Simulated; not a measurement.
# Sc4S4I4, r2SCAN: a self-consistent calculation at fixed positions

Program: an electronic-structure code (development build), plane waves with its own PAW datasets. The cell is a known structure type with other elements put in, then strained and with its atoms displaced. It was generated, and needn't be a real material.

## Input

Lengths are in Å, energies in eV and positions fractional. Keys for the starting density, mixing and convergence are left out.

```yaml
crystal:
  lattice:
    - [0.01964, 5.257477, 5.130297]
    - [5.31556, 0.046535, 5.103403]
    - [5.473493, 5.388516, -0.111398]
  atoms:
    - { symbol: Sc, position: [0.399939, 0.391496, 0.405406] }
    - { symbol: Sc, position: [0.796096, 0.409466, 0.39936] }
    - { symbol: Sc, position: [0.399333, 0.401486, 0.798241] }
    - { symbol: Sc, position: [0.411199, 0.775922, 0.417117] }
    - { symbol: S, position: [0.631671, 0.615479, 0.618763] }
    - { symbol: S, position: [0.120231, 0.624425, 0.63919] }
    - { symbol: S, position: [0.622024, 0.615021, 0.146103] }
    - { symbol: S, position: [0.615886, 0.12725, 0.634615] }
    - { symbol: I, position: [0.136478, 0.125612, 0.118769] }
    - { symbol: I, position: [0.626447, 0.113252, 0.127497] }
    - { symbol: I, position: [0.129362, 0.118156, 0.615323] }
    - { symbol: I, position: [0.125428, 0.637873, 0.106046] }
kpoints:
  mp_grid: { grid: [3, 3, 3], shift: [0.0, 0.5, 0.0] }
magnetization:
  spin_polarized: false
scf:
  occupations: { method: fermi_dirac, width: 0.0235 }
  lower_state_search: "off"
hamiltonian:
  pseudopotentials: { kind: paw }
  xc: r2scan
basis:
  ecutwfc: 500
```

## Result

- Free energy: -42314.4005 eV per cell, -3526.2000 eV per atom (its zero depends on the PAW datasets)
- Energy extrapolated to zero smearing: -42314.4005 eV per cell
- Valence electrons: 136
- k-points at the start of the run: 14
- Spin: not polarised

Electrons near each atom are the smooth valence density's integral over a sphere (radii in Å: Sc 1.40, S 1.32, I 1.40). The spheres may overlap, only waves up to 11 Å⁻¹ are summed, and the values aren't ionic charges.

| Atom | Electrons |
|---|---|
| Sc 1 | 9.82 |
| Sc 2 | 9.98 |
| Sc 3 | 9.98 |
| Sc 4 | 10.04 |
| S 5 | 5.62 |
| S 6 | 5.49 |
| S 7 | 5.58 |
| S 8 | 5.50 |
| I 9 | 15.21 |
| I 10 | 15.21 |
| I 11 | 15.22 |
| I 12 | 15.20 |

Long-wave Fourier components of the smooth valence density, as its integral over the cell times exp(-iG·r), in electrons:

| h k l | d, Å | Re | Im |
|---|---|---|---|
| 0 0 1 | 6.254 | -5.94 | -19.5 |
| 1 1 1 | 6.079 | -8.10 | 24.4 |
| 1 0 0 | 6.053 | -7.31 | -21.7 |
| 0 1 0 | 6.014 | -5.61 | -19.3 |
| 0 1 1 | 5.381 | 11.8 | -0.09 |
| 1 0 1 | 5.297 | 14.9 | -0.57 |
| 1 1 0 | 5.171 | 10.4 | 0.25 |
| 1 1 2 | 3.839 | 3.08 | -1.18 |
| 1 0 -1 | 3.777 | 2.95 | -2.23 |
| 0 1 -1 | 3.729 | 4.48 | 1.57 |
| 1 -1 0 | 3.714 | 4.37 | -2.03 |
| 1 2 1 | 3.681 | 3.04 | 1.55 |
| 2 1 1 | 3.672 | 2.84 | 1.10 |
| 0 1 2 | 3.287 | -4.71 | -20.8 |

This state isn't known to be the ground state.
